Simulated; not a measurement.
# In2Co3S2, r2SCAN +U: a self-consistent calculation at fixed positions

Program: an electronic-structure code (development build), plane waves with its own PAW datasets. The cell is strained, with displaced atoms. It was generated, and needn't be a real material.

## Input

Lengths are in Å, energies in eV and positions fractional. Keys for the starting density, mixing and convergence are left out.

```yaml
crystal:
  lattice:
    - [-0.108027, -2.958948, 4.41309]
    - [2.685243, -1.640188, -4.5237]
    - [2.852317, 1.660107, 4.401579]
  atoms:
    - { symbol: In, position: [0.999699, 0.001192, 0.996361] }
    - { symbol: Co, position: [0.001655, 0.500346, 0.500234], spin: 3.0 }
    - { symbol: Co, position: [0.489687, 0.991589, 0.495817], spin: 3.0 }
    - { symbol: Co, position: [0.999796, 0.989709, 0.501694], spin: 3.0 }
    - { symbol: S, position: [0.728651, 0.274781, 0.836735] }
    - { symbol: S, position: [0.292541, 0.72078, 0.147441] }
    - { symbol: In, position: [0.492898, 0.491218, 0.501324] }
kpoints:
  mp_grid: { grid: [4, 4, 4], shift: [0.5, 0.5, 0.5] }
magnetization:
  spin_polarized: true
scf:
  occupations: { method: fermi_dirac }
hamiltonian:
  pseudopotentials: { kind: paw }
  xc: r2scan
  hubbard:
    projectors: all-electron-ortho-atomic
    sites: [{ species: Co, l: d, u_eff: 5.79 }]
basis:
  ecutwfc: 500
```

## Result

- Free energy: -28424.6793 eV per cell, -4060.6685 eV per atom (its zero depends on the PAW datasets)
- Energy extrapolated to zero smearing: -28424.6559 eV per cell
- Valence electrons: 89
- k-points at the start of the run: 32
- Spin: collinear
- Total spin moment of the cell: about 4.9 μB

Electrons near each atom are the smooth valence density's integral over a sphere (radii in Å: In 1.40, Co 1.39, S 1.32). The spheres may overlap, only waves up to 11 Å⁻¹ are summed, and the values aren't ionic charges. The spin moments are the program's own, from other spheres that don't overlap.

| Atom | Electrons | Spin moment, μB |
|---|---|---|
| In 1 | 11.47 | -0.06 |
| Co 2 | 16.92 | 1.73 |
| Co 3 | 17.07 | 1.65 |
| Co 4 | 16.92 | 1.72 |
| S 5 | 5.59 | -0.09 |
| S 6 | 5.61 | -0.08 |
| In 7 | 11.58 | -0.02 |

Long-wave Fourier components of the smooth valence density, as its integral over the cell times exp(-iG·r), in electrons:

| h k l | d, Å | Re | Im |
|---|---|---|---|
| 0 0 1 | 4.554 | -39.5 | 0.34 |
| 1 -1 1 | 4.444 | 12.8 | 2.06 |
| 0 1 0 | 4.439 | 13.2 | 1.12 |
| 1 0 0 | 4.304 | 13.0 | -1.38 |
| 1 -1 0 | 3.912 | -2.68 | -0.42 |
| 0 1 -1 | 3.857 | -2.48 | -0.91 |
| 1 0 1 | 3.753 | -2.63 | 2.23 |
| 0 1 1 | 2.766 | 5.10 | -1.00 |
| 1 -2 1 | 2.755 | 6.48 | 1.15 |
| 1 -1 2 | 2.749 | 4.81 | -1.42 |
| 1 0 -1 | 2.738 | 4.83 | 0.28 |
| 2 -1 1 | 2.653 | 5.84 | -0.61 |
| 1 1 0 | 2.634 | 5.67 | -0.07 |
| 1 -1 -1 | 2.380 | 8.23 | 0.61 |

This state isn't known to be the ground state.
